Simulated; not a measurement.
# Bi2O9SrTa2, a composed functional: a self-consistent calculation at fixed positions

Program: an electronic-structure code (development build), plane waves with its own PAW datasets. The cell is strained, with displaced atoms. It was generated, and needn't be a real material. It carries a charge of -1 e.

## Input

Lengths are in Å, energies in eV and positions fractional. Keys for the starting density, mixing and convergence are left out.

```yaml
crystal:
  lattice:
    - [-1.93799841, 2.00749289, 12.48741226]
    - [2.04050912, -1.92102141, 12.48991748]
    - [1.95847444, 1.94149744, -12.47390604]
  atoms:
    - { symbol: Bi, position: [0.19766147, 0.19705512, 0.99031751] }
    - { symbol: Bi, position: [0.77691339, 0.80231776, 0.9817371] }
    - { symbol: O, position: [0.52115665, 0.49930753, 0.02196215] }
    - { symbol: O, position: [0.34211391, 0.36537834, 0.00986628] }
    - { symbol: O, position: [0.66216148, 0.64521467, 0.00275746] }
    - { symbol: Sr, position: [0.97277515, 0.01668745, 0.98617723] }
    - { symbol: O, position: [0.74341323, 0.26402315, 0.51075296] }
    - { symbol: O, position: [0.2658622, 0.7369516, 0.49809524] }
    - { symbol: O, position: [0.56544634, 0.07489563, 0.48931924] }
    - { symbol: O, position: [0.08640014, 0.59246942, 0.52388496] }
    - { symbol: O, position: [0.43807239, 0.91613878, 0.51063714] }
    - { symbol: O, position: [0.90579498, 0.42989092, 0.48533794] }
    - { symbol: Ta, position: [0.41437174, 0.40472085, 0.99371547] }
    - { symbol: Ta, position: [0.57231756, 0.57899764, 0.98218475] }
kpoints:
  mp_grid: { grid: [5, 5, 6], shift: [0.0, 0.0, 0.0] }
magnetization:
  spin_polarized: false
scf:
  occupations: { method: fermi_dirac }
  lower_state_search: "off"
hamiltonian:
  pseudopotentials: { kind: paw }
  xc: { exchange: r2scan, correlation: pbesol }
total_charge: -1
basis:
  ecutwfc: 500
```

## Result

- Free energy: -53454.8407 eV per cell, -3818.2029 eV per atom (its zero depends on the PAW datasets)
- Energy extrapolated to zero smearing: -53454.7951 eV per cell
- Valence electrons: 121
- k-points at the start of the run: 76
- Spin: not polarised

Electrons near each atom are the smooth valence density's integral over a sphere (radii in Å: Bi 1.40, O 0.95, Sr 1.40, Ta 1.40). The spheres may overlap, only waves up to 11 Å⁻¹ are summed, and the values aren't ionic charges.

| Atom | Electrons |
|---|---|
| Bi 1 | 12.63 |
| Bi 2 | 12.67 |
| O 3 | 5.81 |
| O 4 | 6.08 |
| O 5 | 5.92 |
| Sr 6 | 8.06 |
| O 7 | 5.71 |
| O 8 | 5.72 |
| O 9 | 5.86 |
| O 10 | 5.88 |
| O 11 | 5.85 |
| O 12 | 5.87 |
| Ta 13 | 12.84 |
| Ta 14 | 12.48 |

Long-wave Fourier components of the smooth valence density, as the integral over the cell of the density times exp(-iG·r), in electrons:

| h k l | d, Å | Re | Im |
|---|---|---|---|
| 1 1 -1 | 12.488 | 1.43 | 0.28 |
| 2 2 -2 | 6.244 | 5.12 | -0.67 |
| 3 3 -3 | 4.163 | -22.3 | -1.26 |
| 0 1 0 | 3.953 | -14.3 | -0.24 |
| 1 0 -1 | 3.943 | -12.4 | 0.20 |
| 1 0 0 | 3.904 | -15.9 | 1.95 |
| 0 1 -1 | 3.896 | -11.2 | -2.80 |
| 1 2 -1 | 3.616 | -3.56 | -0.92 |
| 2 1 -2 | 3.593 | -4.94 | 0.61 |
| 2 1 -1 | 3.577 | -4.24 | 0.22 |
| 1 2 -2 | 3.558 | -2.04 | -0.77 |
| 2 3 -2 | 3.134 | 28.4 | -1.14 |
| 4 4 -4 | 3.122 | -10.7 | -0.56 |
| 3 2 -3 | 3.110 | 28.3 | -0.29 |

This state isn't known to be the ground state.
